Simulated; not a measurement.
# PrGe2Ba2, r2SCAN: a self-consistent calculation at fixed positions

Program: an electronic-structure code (development build), plane waves with its own PAW datasets. The cell is a known structure type with other elements put in, at an estimated volume. It was generated, and needn't be a real material.

## Input

Lengths are in Å, energies in eV and positions fractional. Keys for the starting density, mixing and convergence are left out.

```yaml
crystal:
  lattice:
    - [0.0, 5.068702, 0.0]
    - [5.068702, 0.0, 0.0]
    - [2.534351, 2.534351, -5.916305]
  atoms:
    - { symbol: Pr, position: [0.0, 0.0, 0.0] }
    - { symbol: Ge, position: [0.375, 0.375, 0.25] }
    - { symbol: Ge, position: [0.625, 0.625, 0.75] }
    - { symbol: Ba, position: [0.75, 0.25, 0.5] }
    - { symbol: Ba, position: [0.25, 0.75, 0.5] }
kpoints:
  mp_grid: { grid: [4, 4, 3], shift: [0.5, 0.5, 0.0] }
magnetization:
  spin_polarized: false
scf:
  occupations: { method: fermi_dirac }
  lower_state_search: standard
hamiltonian:
  pseudopotentials: { kind: paw }
  xc: r2scan
basis:
  ecutwfc: 500
```

## Result

- Free energy: -27480.8101 eV per cell, -5496.1620 eV per atom (its zero depends on the PAW datasets)
- Energy extrapolated to zero smearing: -27480.5964 eV per cell
- Valence electrons: 61
- k-points at the start of the run: 16
- Spin: not polarised

Electrons near each atom are the smooth valence density's integral over a sphere (radii in Å: Pr 1.40, Ge 1.40, Ba 1.40). The spheres may overlap, only waves up to 11 Å⁻¹ are summed, and the values aren't ionic charges.

| Atom | Electrons |
|---|---|
| Pr 1 | 10.28 |
| Ge 2 | 12.97 |
| Ge 3 | 12.97 |
| Ba 4 | 7.56 |
| Ba 5 | 7.56 |

Long-wave Fourier components of the smooth valence density, as its integral over the cell times exp(-iG·r), in electrons:

| h k l | d, Å | Re | Im |
|---|---|---|---|
| 0 0 1 | 5.916 | -4.61 | 0.00 |
| 0 1 0 | 4.659 | -8.12 | 0.00 |
| 0 1 1 | 4.659 | -8.11 | 0.00 |
| 1 0 0 | 4.659 | -8.12 | 0.00 |
| 1 0 1 | 4.659 | -8.11 | 0.00 |
| 1 1 1 | 3.584 | 19.2 | 0.00 |
| 1 -1 0 | 3.584 | 19.2 | 0.00 |
| 0 1 2 | 3.113 | 20.0 | 0.00 |
| 0 1 -1 | 3.113 | 20.0 | 0.00 |
| 1 0 2 | 3.113 | 20.0 | 0.00 |
| 1 0 -1 | 3.113 | 20.0 | 0.00 |
| 1 1 0 | 3.066 | 12.7 | 0.00 |
| 1 1 2 | 3.066 | 12.7 | 0.00 |
| 1 -1 1 | 3.066 | 12.7 | 0.00 |

This state isn't known to be the ground state.
